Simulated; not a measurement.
# Cl7Os2Rb3, a composed functional: a self-consistent calculation at fixed positions

Program: an electronic-structure code (development build), plane waves with its own PAW datasets. The cell is a known structure type with other elements put in, then strained and with its atoms displaced. It was generated, and needn't be a real material.

## Input

Lengths are in Å, energies in eV and positions fractional. Keys for the starting density, mixing and convergence are left out.

```yaml
crystal:
  lattice:
    - [-0.032517, 4.985119, -0.023913]
    - [5.035052, -0.032517, 0.033431]
    - [2.414214, 2.538569, -13.007091]
  atoms:
    - { symbol: Cl, position: [0.501542, 0.496735, 0.993247] }
    - { symbol: Cl, position: [0.623539, 0.081, 0.801681] }
    - { symbol: Cl, position: [0.104128, 0.584374, 0.798223] }
    - { symbol: Cl, position: [0.386528, 0.921431, 0.201955] }
    - { symbol: Cl, position: [0.900541, 0.357922, 0.202011] }
    - { symbol: Os, position: [0.384347, 0.409929, 0.183466] }
    - { symbol: Os, position: [0.612145, 0.580105, 0.806019] }
    - { symbol: Rb, position: [0.192001, 0.201681, 0.620541] }
    - { symbol: Rb, position: [0.810727, 0.815347, 0.375285] }
    - { symbol: Cl, position: [0.296126, 0.312308, 0.389097] }
    - { symbol: Cl, position: [0.667254, 0.698443, 0.613403] }
    - { symbol: Rb, position: [0.003283, 0.017363, 0.013348] }
kpoints:
  mp_grid: { grid: [4, 4, 2], shift: [0.5, 0.0, 0.5] }
magnetization:
  spin_polarized: false
scf:
  occupations: { method: cold, width: 0.0263 }
  lower_state_search: "off"
hamiltonian:
  pseudopotentials: { kind: paw }
  xc: { exchange: r2scan, correlation: pbe }
basis:
  ecutwfc: 500
```

## Result

- Free energy: -40221.5715 eV per cell, -3351.7976 eV per atom (its zero depends on the PAW datasets)
- Energy extrapolated to zero smearing: -40221.5717 eV per cell
- Valence electrons: 108
- k-points at the start of the run: 16
- Spin: not polarised

Electrons near each atom are the smooth valence density's integral over a sphere (radii in Å: Cl 1.28, Os 1.40, Rb 1.40). The spheres may overlap, only waves up to 11 Å⁻¹ are summed, and the values aren't ionic charges.

| Atom | Electrons |
|---|---|
| Cl 1 | 6.34 |
| Cl 2 | 6.30 |
| Cl 3 | 6.32 |
| Cl 4 | 6.31 |
| Cl 5 | 6.33 |
| Os 6 | 14.52 |
| Os 7 | 14.55 |
| Rb 8 | 7.47 |
| Rb 9 | 7.47 |
| Cl 10 | 6.24 |
| Cl 11 | 6.26 |
| Rb 12 | 7.45 |

Long-wave Fourier components of the smooth valence density, as its integral over the cell times exp(-iG·r), in electrons:

| h k l | d, Å | Re | Im |
|---|---|---|---|
| 0 0 1 | 13.011 | 12.5 | -0.14 |
| 0 0 2 | 6.505 | -24.3 | -1.78 |
| 0 1 0 | 4.955 | -18.8 | -3.21 |
| 0 1 1 | 4.931 | -19.0 | -4.76 |
| 1 0 1 | 4.904 | -20.5 | -1.89 |
| 1 0 0 | 4.887 | -17.0 | -0.72 |
| 0 1 -1 | 4.379 | 4.78 | 1.16 |
| 1 0 2 | 4.340 | -0.82 | -0.73 |
| 0 0 3 | 4.337 | -13.7 | -2.52 |
| 0 1 2 | 4.329 | 2.91 | -1.09 |
| 1 0 -1 | 4.304 | 7.74 | 1.77 |
| 0 1 -2 | 3.643 | 22.2 | 0.70 |
| 1 0 3 | 3.617 | 21.3 | -0.59 |
| 0 1 3 | 3.595 | 21.9 | 2.60 |

This state isn't known to be the ground state.
